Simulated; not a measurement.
# Si4Sr2Pd4YO6Ba2Nb, PBE: a self-consistent calculation at fixed positions

Program: an electronic-structure code (development build), plane waves with its own PAW datasets. The cell is a stack of two films. It was generated, and needn't be a real material.

## Input

Lengths are in Å, energies in eV and positions fractional. Keys for the starting density, mixing and convergence are left out.

```yaml
crystal:
  lattice:
    - [6.012836, 0.001749, -0.007012]
    - [-0.001707, -5.838997, 0.014445]
    - [-0.01155, -0.024387, 9.865414]
  atoms:
    - { symbol: Si, position: [0.88275, 0.009242, 0.188615] }
    - { symbol: Si, position: [0.366866, 0.2723, 0.438065] }
    - { symbol: Si, position: [0.885139, 0.362143, 0.055528] }
    - { symbol: Si, position: [0.374444, 0.622255, 0.310987] }
    - { symbol: Sr, position: [0.365276, 0.184401, 0.121429] }
    - { symbol: Sr, position: [0.88078, 0.449128, 0.385137] }
    - { symbol: Pd, position: [0.607144, 0.667582, 0.145756] }
    - { symbol: Pd, position: [0.108483, 0.945806, 0.366905] }
    - { symbol: Pd, position: [0.125232, 0.681992, 0.150458] }
    - { symbol: Pd, position: [0.635632, 0.96308, 0.393067] }
    - { symbol: "Y", position: [0.720747, 0.660672, 0.843725] }
    - { symbol: O, position: [0.965157, 0.933173, 0.852912] }
    - { symbol: O, position: [0.983542, 0.391112, 0.851552] }
    - { symbol: O, position: [0.436737, 0.404776, 0.836287] }
    - { symbol: O, position: [0.472437, 0.957414, 0.844796] }
    - { symbol: O, position: [0.224367, 0.190485, 0.648691] }
    - { symbol: O, position: [0.712739, 0.689123, 0.626997] }
    - { symbol: Ba, position: [0.728371, 0.187249, 0.647814] }
    - { symbol: Ba, position: [0.211945, 0.680547, 0.642007] }
    - { symbol: Nb, position: [0.209525, 0.1508, 0.847326] }
kpoints:
  mp_grid: { grid: [3, 3, 2], shift: [0.5, 0.5, 0.0] }
magnetization:
  spin_polarized: false
scf:
  occupations: { method: fermi_dirac }
  lower_state_search: "off"
hamiltonian:
  pseudopotentials: { kind: paw }
  xc: pbe
basis:
  ecutwfc: 420
```

## Result

- Free energy: -61240.3689 eV per cell, -3062.0184 eV per atom (its zero depends on the PAW datasets)
- Energy extrapolated to zero smearing: -61240.2499 eV per cell
- Valence electrons: 188
- k-points at the start of the run: 10
- Spin: not polarised

Electrons near each atom are the smooth valence density's integral over a sphere (radii in Å: Si 1.40, Sr 1.40, Pd 1.40, Y 1.40, O 0.95, Ba 1.40, Nb 1.40). The spheres may overlap, only waves up to 11 Å⁻¹ are summed, and the values aren't ionic charges.

| Atom | Electrons |
|---|---|
| Si 1 | 3.66 |
| Si 2 | 3.41 |
| Si 3 | 3.36 |
| Si 4 | 4.05 |
| Sr 5 | 8.16 |
| Sr 6 | 8.14 |
| Pd 7 | 17.50 |
| Pd 8 | 17.54 |
| Pd 9 | 17.56 |
| Pd 10 | 17.36 |
| Y 11 | 9.19 |
| O 12 | 5.71 |
| O 13 | 5.74 |
| O 14 | 5.67 |
| O 15 | 5.69 |
| O 16 | 5.62 |
| O 17 | 5.57 |
| Ba 18 | 7.47 |
| Ba 19 | 7.40 |
| Nb 20 | 12.12 |

Long-wave Fourier components of the smooth valence density, as its integral over the cell times exp(-iG·r), in electrons:

| h k l | d, Å | Re | Im |
|---|---|---|---|
| 0 0 1 | 9.865 | 2.75 | -12.2 |
| 1 0 0 | 6.013 | 3.12 | -3.20 |
| 0 1 0 | 5.839 | 13.0 | 20.3 |
| 1 0 -1 | 5.140 | -2.97 | -6.92 |
| 1 0 1 | 5.129 | -1.61 | -9.40 |
| 0 1 1 | 5.036 | 6.02 | -0.11 |
| 0 1 -1 | 5.014 | -44.9 | 7.85 |
| 0 0 2 | 4.933 | -24.7 | 14.9 |
| 1 -1 0 | 4.190 | 14.1 | -8.88 |
| 1 1 0 | 4.188 | -13.9 | -9.29 |
| 1 -1 -1 | 3.864 | 11.8 | -16.8 |
| 1 1 1 | 3.857 | 1.87 | -17.8 |
| 1 1 -1 | 3.852 | -13.0 | 4.56 |
| 1 -1 1 | 3.849 | 10.8 | 7.04 |

This state isn't known to be the ground state.
